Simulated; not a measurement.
# Ni4P4Se4, PBE: a self-consistent calculation at fixed positions

Program: an electronic-structure code (development build), plane waves with its own PAW datasets. The cell is a known structure type with other elements put in, then strained and with its atoms displaced. It was generated, and needn't be a real material.

## Input

Lengths are in Å, energies in eV and positions fractional. Keys for the starting density, mixing and convergence are left out.

```yaml
crystal:
  lattice:
    - [5.647519, 0.065485, 0.010791]
    - [0.065485, 5.739802, -0.026095]
    - [0.010791, -0.026095, 5.51414]
  atoms:
    - { symbol: Ni, position: [0.007029, 0.957403, 0.006744] }
    - { symbol: Ni, position: [0.486782, 0.007501, 0.512404] }
    - { symbol: Ni, position: [0.498562, 0.504863, 0.98896] }
    - { symbol: Ni, position: [0.011204, 0.521767, 0.484495] }
    - { symbol: P, position: [0.625475, 0.63005, 0.610293] }
    - { symbol: P, position: [0.875211, 0.418973, 0.090343] }
    - { symbol: P, position: [0.087127, 0.904556, 0.393417] }
    - { symbol: P, position: [0.421069, 0.117214, 0.880185] }
    - { symbol: Se, position: [0.377026, 0.38904, 0.381584] }
    - { symbol: Se, position: [0.089308, 0.595995, 0.872394] }
    - { symbol: Se, position: [0.898323, 0.119653, 0.595404] }
    - { symbol: Se, position: [0.615471, 0.885892, 0.11388] }
kpoints:
  mp_grid: { grid: [3, 3, 3], shift: [0.5, 0.5, 0.0] }
magnetization:
  spin_polarized: false
scf:
  occupations: { method: fermi_dirac }
  lower_state_search: "off"
hamiltonian:
  pseudopotentials: { kind: paw }
  xc: pbe
basis:
  ecutwfc: 420
```

## Result

- Free energy: -48258.3686 eV per cell, -4021.5307 eV per atom (its zero depends on the PAW datasets)
- Energy extrapolated to zero smearing: -48258.2753 eV per cell
- Valence electrons: 156
- k-points at the start of the run: 14
- Spin: not polarised

Electrons near each atom are the smooth valence density's integral over a sphere (radii in Å: Ni 1.38, P 1.39, Se 1.40). The spheres may overlap, only waves up to 11 Å⁻¹ are summed, and the values aren't ionic charges.

| Atom | Electrons |
|---|---|
| Ni 1 | 17.99 |
| Ni 2 | 18.10 |
| Ni 3 | 18.10 |
| Ni 4 | 18.25 |
| P 5 | 4.59 |
| P 6 | 4.98 |
| P 7 | 5.23 |
| P 8 | 4.85 |
| Se 9 | 15.27 |
| Se 10 | 15.68 |
| Se 11 | 15.52 |
| Se 12 | 15.40 |

Long-wave Fourier components of the smooth valence density, as its integral over the cell times exp(-iG·r), in electrons:

| h k l | d, Å | Re | Im |
|---|---|---|---|
| 0 1 0 | 5.739 | -1.87 | 5.42 |
| 1 0 0 | 5.646 | 2.56 | -1.46 |
| 0 0 1 | 5.514 | -1.40 | 0.00 |
| 1 1 0 | 4.072 | -4.60 | 23.8 |
| 0 1 -1 | 3.995 | -2.40 | 23.0 |
| 1 -1 0 | 3.979 | 0.34 | 12.4 |
| 0 1 1 | 3.958 | -1.79 | 21.1 |
| 1 0 1 | 3.953 | -1.96 | 19.5 |
| 1 0 -1 | 3.937 | -1.74 | -12.0 |
| 1 1 -1 | 3.281 | 28.9 | -7.41 |
| 1 1 1 | 3.270 | 31.7 | 8.75 |
| 1 -1 1 | 3.241 | 33.7 | -14.8 |
| 1 -1 -1 | 3.212 | 30.4 | 8.48 |
| 0 2 0 | 2.869 | 60.0 | 1.29 |

This state isn't known to be the ground state.
